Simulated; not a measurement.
# Ag2AsKN4, BLYP with spin-orbit coupling: a self-consistent calculation at fixed positions

Program: an electronic-structure code (development build), plane waves with its own PAW datasets. The cell is a known structure type with other elements put in, at an estimated volume. It was generated, and needn't be a real material.

## Input

Lengths are in Å, energies in eV and positions fractional. Keys for the starting density, mixing and convergence are left out.

```yaml
crystal:
  lattice:
    - [-2.903203, 2.903203, 3.482683]
    - [2.903203, -2.903203, 3.482683]
    - [2.903203, 2.903203, -3.482683]
  atoms:
    - { symbol: Ag, position: [0.25, 0.75, 0.5] }
    - { symbol: Ag, position: [0.75, 0.25, 0.5] }
    - { symbol: As, position: [0.0, 0.0, 0.0] }
    - { symbol: K, position: [0.5, 0.5, 0.0] }
    - { symbol: "N", position: [0.0315, 0.6965, 0.0] }
    - { symbol: "N", position: [0.3035, 0.3035, 0.335] }
    - { symbol: "N", position: [0.6965, 0.0315, 0.0] }
    - { symbol: "N", position: [0.9685, 0.9685, 0.665] }
kpoints:
  mp_grid: { grid: [4, 4, 5], shift: [0.5, 0.5, 0.0] }
magnetization:
  noncollinear: true
  spin_orbit: true
scf:
  occupations: { method: cold, width: 0.2636 }
hamiltonian:
  pseudopotentials: { kind: paw_fr }
  xc: blyp
basis:
  ecutwfc: 420
```

## Result

- Free energy: -23159.7313 eV per cell, -2894.9664 eV per atom (its zero depends on the PAW datasets)
- Energy extrapolated to zero smearing: -23159.7230 eV per cell
- Valence electrons: 82
- k-points at the start of the run: 26
- Spin: spinor wavefunctions, with every site's spin moment under 0.01 μB

Electrons near each atom are the smooth valence density's integral over a sphere (radii in Å: Ag 1.40, As 1.40, K 1.40, N 1.02). The spheres may overlap, only waves up to 11 Å⁻¹ are summed, and the values aren't ionic charges.

| Atom | Electrons |
|---|---|
| Ag 1 | 17.94 |
| Ag 2 | 17.94 |
| As 3 | 17.07 |
| K 4 | 7.91 |
| N 5 | 4.93 |
| N 6 | 4.93 |
| N 7 | 4.93 |
| N 8 | 4.93 |

Long-wave Fourier components of the smooth valence density, as its integral over the cell times exp(-iG·r), in electrons:

| h k l | d, Å | Re | Im |
|---|---|---|---|
| 0 1 0 | 4.460 | 10.9 | 0.00 |
| 0 1 -1 | 4.460 | 10.9 | 0.00 |
| 1 0 0 | 4.460 | 10.9 | 0.00 |
| 1 0 -1 | 4.460 | 10.9 | 0.00 |
| 0 0 1 | 4.106 | -7.90 | 0.00 |
| 1 -1 0 | 4.106 | -7.90 | 0.00 |
| 1 1 -1 | 3.483 | -13.3 | 0.00 |
| 1 -1 1 | 2.903 | 32.3 | 0.00 |
| 1 -1 -1 | 2.903 | 32.3 | 0.00 |
| 2 0 -1 | 2.656 | 36.0 | -9.23 |
| 0 2 -1 | 2.656 | 36.0 | -9.23 |
| 1 1 0 | 2.656 | 36.0 | 9.23 |
| 1 1 -2 | 2.656 | 36.0 | 9.23 |
| 2 -1 -1 | 2.433 | 2.73 | -6.26 |

A later search on this cell and these settings reached a lower state, so the state above isn't the ground state.
